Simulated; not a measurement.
# PdSnHf, r2SCAN +U: a self-consistent calculation at fixed positions

Program: an electronic-structure code (development build), plane waves with its own PAW datasets. The cell is a known structure type with other elements put in, then strained and with its atoms displaced. It was generated, and needn't be a real material.

## Input

Lengths are in Å, energies in eV and positions fractional. Keys for the starting density, mixing and convergence are left out.

```yaml
crystal:
  lattice:
    - [0.007619, 3.289281, 3.195103]
    - [3.272912, 0.062866, 3.139856]
    - [3.305175, 3.266297, 0.030603]
  atoms:
    - { symbol: Pd, position: [0.47439, 0.520339, 0.498674] }
    - { symbol: Sn, position: [0.950774, 0.957034, 0.090068] }
    - { symbol: Hf, position: [0.232427, 0.263174, 0.303525] }
kpoints:
  mp_grid: { grid: [5, 5, 5], shift: [0.5, 0.5, 0.0] }
magnetization:
  spin_polarized: false
scf:
  occupations: { method: fermi_dirac }
  lower_state_search: "off"
hamiltonian:
  pseudopotentials: { kind: paw }
  xc: r2scan
  hubbard:
    projectors: all-electron-ortho-atomic
    sites: [{ species: Hf, l: d, u_eff: 3.04 }]
basis:
  ecutwfc: 500
```

## Result

- Free energy: -28754.1541 eV per cell, -9584.7180 eV per atom (its zero depends on the PAW datasets)
- Energy extrapolated to zero smearing: -28754.1235 eV per cell
- Valence electrons: 58
- k-points at the start of the run: 63
- Spin: not polarised

Electrons near each atom are the smooth valence density's integral over a sphere (radii in Å: Pd 1.40, Sn 1.40, Hf 1.40). The spheres may overlap, only waves up to 11 Å⁻¹ are summed, and the values aren't ionic charges.

| Atom | Electrons |
|---|---|
| Pd 1 | 17.39 |
| Sn 2 | 12.59 |
| Hf 3 | 24.05 |

Eigenvalues of the Hubbard occupation matrices (for one spin):

- Hf 3 5d: 0.13 0.14 0.37 0.41 0.45

Long-wave Fourier components of the smooth valence density, as the integral over the cell of the density times exp(-iG·r), in electrons:

| h k l | d, Å | Re | Im |
|---|---|---|---|
| 1 1 1 | 3.764 | 2.18 | 18.3 |
| 1 0 0 | 3.754 | -1.97 | -18.7 |
| 0 0 1 | 3.716 | -11.8 | -23.7 |
| 0 1 0 | 3.667 | -5.69 | -15.0 |
| 0 1 1 | 3.285 | 4.09 | 3.43 |
| 1 0 1 | 3.245 | 2.91 | 3.99 |
| 1 1 0 | 3.151 | 1.37 | 4.60 |
| 1 1 2 | 2.323 | 25.8 | -11.4 |
| 1 -1 0 | 2.295 | 28.4 | 5.45 |
| 2 1 1 | 2.292 | 28.4 | 0.99 |
| 1 0 -1 | 2.283 | 25.4 | 12.1 |
| 1 2 1 | 2.265 | 27.4 | -4.34 |
| 0 1 -1 | 2.231 | 25.8 | 6.70 |
| 1 2 2 | 1.978 | -10.3 | -9.76 |

This state isn't known to be the ground state.
